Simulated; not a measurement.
# Hf2Sn4, PBE: a self-consistent calculation at fixed positions

Program: an electronic-structure code (development build), plane waves with its own PAW datasets. The cell is a known structure type with other elements put in, at an estimated volume. It was generated, and needn't be a real material.

## Input

Lengths are in Å, energies in eV and positions fractional. Keys for the starting density, mixing and convergence are left out.

```yaml
crystal:
  lattice:
    - [4.211124, 0.0, 0.0]
    - [2.105562, -8.280089, 0.0]
    - [0.0, 0.0, -4.171831]
  atoms:
    - { symbol: Hf, position: [0.106, 0.788, 0.75] }
    - { symbol: Hf, position: [0.894, 0.212, 0.25] }
    - { symbol: Sn, position: [0.75, 0.5, 0.75] }
    - { symbol: Sn, position: [0.25, 0.5, 0.25] }
    - { symbol: Sn, position: [0.441, 0.118, 0.75] }
    - { symbol: Sn, position: [0.559, 0.882, 0.25] }
kpoints:
  mp_grid: { grid: [5, 2, 4], shift: [0.0, 0.0, 0.0] }
magnetization:
  spin_polarized: false
scf:
  occupations: { method: fermi_dirac }
  lower_state_search: "off"
hamiltonian:
  pseudopotentials: { kind: paw }
  xc: pbe
basis:
  ecutwfc: 420
```

## Result

- Free energy: -55540.5709 eV per cell, -9256.7618 eV per atom (its zero depends on the PAW datasets)
- Energy extrapolated to zero smearing: -55540.5320 eV per cell
- Valence electrons: 108
- k-points at the start of the run: 18
- Spin: not polarised

Electrons near each atom are the smooth valence density's integral over a sphere (radii in Å: Hf 1.40, Sn 1.40). The spheres may overlap, only waves up to 11 Å⁻¹ are summed, and the values aren't ionic charges.

| Atom | Electrons |
|---|---|
| Hf 1 | 23.80 |
| Hf 2 | 23.80 |
| Sn 3 | 12.34 |
| Sn 4 | 12.34 |
| Sn 5 | 12.37 |
| Sn 6 | 12.37 |

Long-wave Fourier components of the smooth valence density, as the integral over the cell of the density times exp(-iG·r), in electrons:

| h k l | d, Å | Re | Im |
|---|---|---|---|
| 0 1 0 | 8.280 | 4.75 | 0.00 |
| 0 2 0 | 4.140 | -14.3 | 0.00 |
| 1 0 0 | 4.081 | 13.2 | 0.00 |
| 1 1 0 | 4.081 | 13.2 | 0.00 |
| 0 1 1 | 3.726 | -25.1 | 0.00 |
| 0 1 -1 | 3.726 | 25.1 | 0.00 |
| 1 2 0 | 3.348 | -23.3 | 0.00 |
| 1 -1 0 | 3.348 | -23.3 | 0.00 |
| 0 2 1 | 2.939 | 0.39 | 0.00 |
| 0 2 -1 | 2.939 | -0.39 | 0.00 |
| 1 0 1 | 2.917 | 10.8 | 0.00 |
| 1 0 -1 | 2.917 | -10.8 | 0.00 |
| 1 1 1 | 2.917 | -10.8 | 0.00 |
| 1 1 -1 | 2.917 | 10.8 | 0.00 |

This state isn't known to be the ground state.
